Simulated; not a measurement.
# VO2Li, PBE0: a self-consistent calculation at fixed positions

Program: an electronic-structure code (development build), plane waves with its own PAW datasets. The cell matches entry 1529719 of the Crystallography Open Database, at 0.989 times its volume per atom.

## Input

Lengths are in Å, energies in eV and positions fractional. Keys for the starting density, mixing and convergence are left out.

```yaml
crystal:
  lattice:
    - [2.827149, 0.0, 0.0]
    - [-1.413574, 2.448389, 0.0]
    - [-1.413574, 0.81613, 4.906851]
  atoms:
    - { symbol: V, position: [0.5, 0.5, 0.5], spin: 2.0 }
    - { symbol: O, position: [0.2418, 0.7582, 0.7254] }
    - { symbol: O, position: [0.7582, 0.2418, 0.2746] }
    - { symbol: Li, position: [0.0, 0.0, 0.0] }
kpoints:
  mp_grid: { grid: [7, 7, 4], shift: [0, 0, 0] }
magnetization:
  spin_polarized: true
scf:
  occupations: { method: fermi_dirac }
hamiltonian:
  pseudopotentials: { kind: paw }
  xc: pbe0
basis:
  ecutwfc: 420
```

## Result

- Free energy: -4255.5716 eV per cell, -1063.8929 eV per atom (its zero depends on the PAW datasets)
- Energy extrapolated to zero smearing: -4255.5716 eV per cell
- Valence electrons: 28
- k-points at the start of the run: 60
- Spin: collinear
- Total spin moment of the cell: about 2.0 μB

Electrons near each atom are the smooth valence density's integral over a sphere (radii in Å: V 1.40, O 0.95, Li 1.40). The spheres may overlap, only waves up to 11 Å⁻¹ are summed, and the values aren't ionic charges. The spin moments are the program's own, from other spheres that don't overlap.

| Atom | Electrons | Spin moment, μB |
|---|---|---|
| V 1 | 13.30 | 1.50 |
| O 2 | 5.86 | 0.04 |
| O 3 | 5.86 | 0.04 |
| Li 4 | 3.39 | 0.00 |

Long-wave Fourier components of the smooth valence density, as its integral over the cell times exp(-iG·r), in electrons:

| h k l | d, Å | Re | Im |
|---|---|---|---|
| 0 0 1 | 4.907 | -9.95 | 0.00 |
| 0 0 2 | 2.453 | 1.41 | 0.00 |
| 0 1 0 | 2.415 | -4.85 | 0.00 |
| 1 -1 -1 | 2.415 | -4.85 | 0.00 |
| 1 0 0 | 2.415 | -4.85 | 0.00 |
| 0 1 1 | 2.323 | 1.01 | 0.00 |
| 1 0 -1 | 2.323 | 1.01 | 0.00 |
| 1 -1 0 | 2.323 | 1.01 | 0.00 |
| 0 1 -1 | 2.038 | 13.5 | 0.00 |
| 1 0 1 | 2.038 | 13.5 | 0.00 |
| 1 -1 -2 | 2.038 | 13.5 | 0.00 |
| 0 1 2 | 1.883 | -2.51 | 0.00 |
| 1 0 -2 | 1.883 | -2.51 | 0.00 |
| 1 -1 1 | 1.883 | -2.51 | 0.00 |

This state isn't known to be the ground state. A hybrid can settle in a wrong state on a partly filled d or f shell, so these values are doubtful.
